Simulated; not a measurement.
# AgS8La6, r2SCAN: a self-consistent calculation at fixed positions

Program: an electronic-structure code (development build), plane waves with its own PAW datasets. The system is an isolated atom, molecule or cluster in a periodic box.

## Input

Lengths are in Å, energies in eV and positions fractional. Keys for the starting density, mixing and convergence are left out.

```yaml
crystal:
  lattice:
    - [14.391876, 0.0, 0.0]
    - [0.0, 14.391876, 0.0]
    - [0.0, 0.0, 14.391876]
  atoms:
    - { symbol: Ag, position: [0.5, 0.5, 0.5] }
    - { symbol: S, position: [0.5, 0.5, 0.651344544] }
    - { symbol: La, position: [0.5, 0.680730451, 0.699137558] }
    - { symbol: S, position: [0.680730451, 0.680730451, 0.683206553] }
    - { symbol: La, position: [0.680730451, 0.680730451, 0.5] }
    - { symbol: S, position: [0.680730451, 0.5, 0.484068995] }
    - { symbol: S, position: [0.5, 0.680730451, 0.452206986] }
    - { symbol: La, position: [0.680730451, 0.319269549, 0.5] }
    - { symbol: La, position: [0.319269549, 0.680730451, 0.5] }
    - { symbol: S, position: [0.5, 0.319269549, 0.452206986] }
    - { symbol: S, position: [0.319269549, 0.5, 0.484068995] }
    - { symbol: La, position: [0.319269549, 0.5, 0.300862442] }
    - { symbol: S, position: [0.5, 0.5, 0.284931438] }
    - { symbol: La, position: [0.319269549, 0.319269549, 0.5] }
    - { symbol: S, position: [0.319269549, 0.319269549, 0.683206553] }
kpoints:
  mp_grid: { grid: [1, 1, 1], shift: [0.0, 0.0, 0.0] }
magnetization:
  spin_polarized: false
scf:
  occupations: { method: gaussian, width: 0.0241 }
  lower_state_search: "off"
hamiltonian:
  pseudopotentials: { kind: paw }
  xc: r2scan
basis:
  ecutwfc: 500
```

## Result

- Free energy: -52447.1967 eV per cell, -3496.4798 eV per atom (its zero depends on the PAW datasets)
- Energy extrapolated to zero smearing: -52447.1899 eV per cell
- Valence electrons: 133
- k-points at the start of the run: 1
- Spin: not polarised

Electrons near each atom are the smooth valence density's integral over a sphere (radii in Å: Ag 1.40, S 1.32, La 1.40). The spheres may overlap, only waves up to 11 Å⁻¹ are summed, and the values aren't ionic charges.

| Atom | Electrons |
|---|---|
| Ag 1 | 18.26 |
| S 2 | 5.42 |
| La 3 | 8.23 |
| S 4 | 5.37 |
| La 5 | 8.27 |
| S 6 | 5.43 |
| S 7 | 5.35 |
| La 8 | 8.19 |
| La 9 | 8.23 |
| S 10 | 5.35 |
| S 11 | 5.57 |
| La 12 | 8.27 |
| S 13 | 5.20 |
| La 14 | 8.30 |
| S 15 | 5.15 |

Long-wave Fourier components of the smooth valence density, as its integral over the cell times exp(-iG·r), in electrons:

| h k l | d, Å | Re | Im |
|---|---|---|---|
| 0 0 1 | 14.392 | -98.5 | 5.43 |
| 0 1 0 | 14.392 | -84.6 | 8.98 |
| 1 0 0 | 14.392 | -84.6 | -9.54 |
| 0 1 1 | 10.177 | 53.7 | 1.46 |
| 0 1 -1 | 10.177 | 69.9 | -7.24 |
| 1 0 1 | 10.177 | 53.5 | -1.58 |
| 1 0 -1 | 10.177 | 69.6 | 7.87 |
| 1 1 0 | 10.177 | 47.1 | 0.03 |
| 1 -1 0 | 10.177 | 66.7 | 17.4 |
| 1 1 1 | 8.309 | -22.0 | -10.0 |
| 1 1 -1 | 8.309 | -53.1 | 10.1 |
| 1 -1 1 | 8.309 | -45.0 | 2.29 |
| 1 -1 -1 | 8.309 | -45.1 | -13.6 |
| 0 0 2 | 7.196 | 43.1 | -2.91 |

This state isn't known to be the ground state.
